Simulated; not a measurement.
# TlCl5, a composed functional: a self-consistent calculation at fixed positions

Program: an electronic-structure code (development build), plane waves with its own PAW datasets. The system is an isolated atom, molecule or cluster in a periodic box.

## Input

Lengths are in Å, energies in eV and positions fractional. Keys for the starting density, mixing and convergence are left out.

```yaml
crystal:
  lattice:
    - [14.095373, 0.0, 0.0]
    - [0.0, 14.095373, 0.0]
    - [0.0, 0.0, 14.095373]
  atoms:
    - { symbol: Tl, position: [0.5, 0.5, 0.5] }
    - { symbol: Cl, position: [0.675940522, 0.5, 0.5] }
    - { symbol: Cl, position: [0.412029739, 0.652368962, 0.5] }
    - { symbol: Cl, position: [0.412029739, 0.347631038, 0.5] }
    - { symbol: Cl, position: [0.5, 0.5, 0.675940522] }
    - { symbol: Cl, position: [0.5, 0.5, 0.324059478] }
kpoints:
  mp_grid: { grid: [1, 1, 1], shift: [0, 0, 0] }
magnetization:
  spin_polarized: false
scf:
  occupations: { method: fermi_dirac }
hamiltonian:
  pseudopotentials: { kind: paw }
  xc:
    exchange: pbe
    correlation: pbe
    exx: { coeff: 0.317, omega: 0.309 }
basis:
  ecutwfc: 420
```

## Result

- Free energy: -16848.6929 eV per cell, -2808.1155 eV per atom (its zero depends on the PAW datasets)
- Valence electrons: 48
- k-points at the start of the run: 1
- Spin: not polarised

Electrons near each atom are the smooth valence density's integral over a sphere (radii in Å: Tl 1.40, Cl 1.28). The spheres may overlap, only waves up to 11 Å⁻¹ are summed, and the values aren't ionic charges.

| Atom | Electrons |
|---|---|
| Tl 1 | 11.27 |
| Cl 2 | 6.07 |
| Cl 3 | 6.07 |
| Cl 4 | 6.07 |
| Cl 5 | 6.02 |
| Cl 6 | 6.02 |

Long-wave Fourier components of the smooth valence density, as its integral over the cell times exp(-iG·r), in electrons:

| h k l | d, Å | Re | Im |
|---|---|---|---|
| 0 0 1 | 14.095 | -38.9 | 0.00 |
| 0 1 0 | 14.095 | -40.6 | 0.00 |
| 1 0 0 | 14.095 | -40.6 | -1.06 |
| 0 1 1 | 9.967 | 32.1 | 0.00 |
| 0 1 -1 | 9.967 | 32.1 | 0.00 |
| 1 0 1 | 9.967 | 32.0 | 1.02 |
| 1 0 -1 | 9.967 | 32.0 | 1.02 |
| 1 1 0 | 9.967 | 34.4 | -1.90 |
| 1 -1 0 | 9.967 | 34.4 | -1.90 |
| 1 1 1 | 8.138 | -26.4 | 1.83 |
| 1 1 -1 | 8.138 | -26.4 | 1.83 |
| 1 -1 1 | 8.138 | -26.4 | 1.83 |
| 1 -1 -1 | 8.138 | -26.4 | 1.83 |
| 0 0 2 | 7.048 | 22.3 | 0.00 |

This state isn't known to be the ground state.
